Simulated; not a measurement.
# SmCu2Ge2, r2SCAN +U: a self-consistent calculation at fixed positions

Program: an electronic-structure code (development build), plane waves with its own PAW datasets. The cell is a known structure type with other elements put in, then strained and with its atoms displaced. It was generated, and needn't be a real material.

## Input

Lengths are in Å, energies in eV and positions fractional. Keys for the starting density, mixing and convergence are left out.

```yaml
crystal:
  lattice:
    - [-0.019474, 4.062664, 0.099438]
    - [4.050665, -0.019474, 0.06309]
    - [1.940013, 1.902467, -4.935372]
  atoms:
    - { symbol: Sm, position: [0.991474, 0.998076, 0.999626], spin: 5.0 }
    - { symbol: Cu, position: [0.75528, 0.257311, 0.499856], spin: -1.0 }
    - { symbol: Cu, position: [0.267425, 0.754823, 0.495818], spin: 1.0 }
    - { symbol: Ge, position: [0.381082, 0.362932, 0.268359] }
    - { symbol: Ge, position: [0.626027, 0.622946, 0.741944] }
kpoints:
  mp_grid: { grid: [5, 5, 4], shift: [0.5, 0.0, 0.0] }
magnetization:
  spin_polarized: true
scf:
  occupations: { method: fermi_dirac }
hamiltonian:
  pseudopotentials: { kind: paw }
  xc: r2scan
  hubbard:
    projectors: all-electron-ortho-atomic
    sites: [{ species: Sm, l: f, u_eff: 7.12 }]
basis:
  ecutwfc: 500
```

## Result

- Free energy: -30127.7783 eV per cell, -6025.5557 eV per atom (its zero depends on the PAW datasets)
- Energy extrapolated to zero smearing: -30127.7565 eV per cell
- Valence electrons: 82
- k-points at the start of the run: 51
- Spin: collinear
- Total spin moment of the cell: about 5.1 μB

Electrons near each atom are the smooth valence density's integral over a sphere (radii in Å: Sm 1.40, Cu 1.40, Ge 1.40). The spheres may overlap, only waves up to 11 Å⁻¹ are summed, and the values aren't ionic charges. The spin moments are the program's own, from other spheres that don't overlap.

| Atom | Electrons | Spin moment, μB |
|---|---|---|
| Sm 1 | 13.67 | 5.10 |
| Cu 2 | 18.93 | -0.01 |
| Cu 3 | 18.93 | -0.01 |
| Ge 4 | 13.34 | -0.02 |
| Ge 5 | 13.33 | -0.02 |

Eigenvalues of the Hubbard occupation matrices (spin up; spin down):

- Sm 1 4f: 0.01 0.01 1.00 1.00 1.00 1.00 1.00; 0.00 0.00 0.00 0.00 0.00 0.00 0.00

Long-wave Fourier components of the smooth valence density, as the integral over the cell of the density times exp(-iG·r), in electrons:

| h k l | d, Å | Re | Im |
|---|---|---|---|
| 0 0 1 | 5.010 | -23.9 | -0.37 |
| 1 0 0 | 3.827 | -6.51 | 1.01 |
| 0 1 0 | 3.795 | -4.76 | -0.53 |
| 0 1 1 | 3.714 | -3.59 | -0.04 |
| 1 0 1 | 3.700 | -2.67 | 1.28 |
| 1 -1 0 | 2.882 | -1.61 | 0.03 |
| 1 1 1 | 2.851 | -1.59 | 3.10 |
| 1 0 -1 | 2.643 | 22.4 | 0.40 |
| 0 1 -1 | 2.617 | 21.2 | 1.15 |
| 1 1 0 | 2.540 | 33.4 | -2.48 |
| 0 1 2 | 2.538 | 20.1 | -0.15 |
| 1 0 2 | 2.520 | 20.9 | -0.82 |
| 1 -1 -1 | 2.512 | 32.9 | -0.95 |
| 0 0 2 | 2.505 | 16.4 | 1.87 |

A later search on this cell and these settings reached a lower state, so the state above isn't the ground state. An open f shell has many self-consistent states, and a run often ends in a higher one.
